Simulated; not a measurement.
# RbF3Fe, a composed functional: a self-consistent calculation at fixed positions

Program: an electronic-structure code (development build), plane waves with its own PAW datasets. The cell is a known structure type with other elements put in, at an estimated volume. It was generated, and needn't be a real material.

## Input

Lengths are in Å, energies in eV and positions fractional. Keys for the starting density, mixing and convergence are left out.

```yaml
crystal:
  lattice:
    - [4.137421, 0.0, 0.0]
    - [0.0, 4.137421, 0.0]
    - [0.0, 0.0, 4.137421]
  atoms:
    - { symbol: Rb, position: [0.0, 0.0, 0.0] }
    - { symbol: F, position: [0.5, 0.5, 0.0] }
    - { symbol: F, position: [0.0, 0.5, 0.5] }
    - { symbol: F, position: [0.5, 0.0, 0.5] }
    - { symbol: Fe, position: [0.5, 0.5, 0.5], spin: 4.0 }
kpoints:
  mp_grid: { grid: [3, 3, 3], shift: [0, 0, 0] }
magnetization:
  spin_polarized: true
scf:
  occupations: { method: cold, width: 0.0123 }
hamiltonian:
  pseudopotentials: { kind: paw }
  xc:
    exchange: pbe
    correlation: pbe
    exx: [{ coeff: 0.381, omega: 0.506 }, { coeff: 0.061 }]
basis:
  ecutwfc: 420
```

## Result

The hybrid ran on the mesh above. Its free energy and density were then corrected to a 4×4×4 mesh, by adding the change that a PBE run showed between the two meshes.

- Free energy: -10178.9786 eV per cell, -2035.7957 eV per atom (its zero depends on the PAW datasets)
- Valence electrons: 46
- Spin: collinear
- Total spin moment of the cell: about 4.0 μB

Electrons near each atom are the smooth valence density's integral over a sphere (radii in Å: Rb 1.40, F 0.96, Fe 1.40). The spheres may overlap, only waves up to 11 Å⁻¹ are summed, and the values aren't ionic charges. The spin moments are the program's own, from other spheres that don't overlap.

| Atom | Electrons | Spin moment, μB |
|---|---|---|
| Rb 1 | 7.50 | 0.00 |
| F 2 | 6.79 | 0.06 |
| F 3 | 6.79 | 0.05 |
| F 4 | 6.79 | 0.06 |
| Fe 5 | 15.33 | 3.54 |

Long-wave Fourier components of the smooth valence density, as its integral over the cell times exp(-iG·r), in electrons:

| h k l | d, Å | Re | Im |
|---|---|---|---|
| 0 0 1 | 4.137 | -13.5 | 0.00 |
| 0 1 0 | 4.137 | -13.5 | 0.00 |
| 1 0 0 | 4.137 | -13.4 | 0.00 |
| 0 1 1 | 2.926 | 9.83 | 0.00 |
| 0 1 -1 | 2.926 | 9.63 | 0.00 |
| 1 0 1 | 2.926 | 9.69 | 0.00 |
| 1 0 -1 | 2.926 | 9.69 | 0.00 |
| 1 1 0 | 2.926 | 9.69 | 0.00 |
| 1 -1 0 | 2.926 | 9.69 | 0.00 |
| 1 1 1 | 2.389 | 7.28 | 0.00 |
| 1 1 -1 | 2.389 | 7.42 | 0.00 |
| 1 -1 1 | 2.389 | 7.42 | 0.00 |
| 1 -1 -1 | 2.389 | 7.29 | 0.00 |
| 0 0 2 | 2.069 | 23.4 | 0.00 |

This state isn't known to be the ground state.
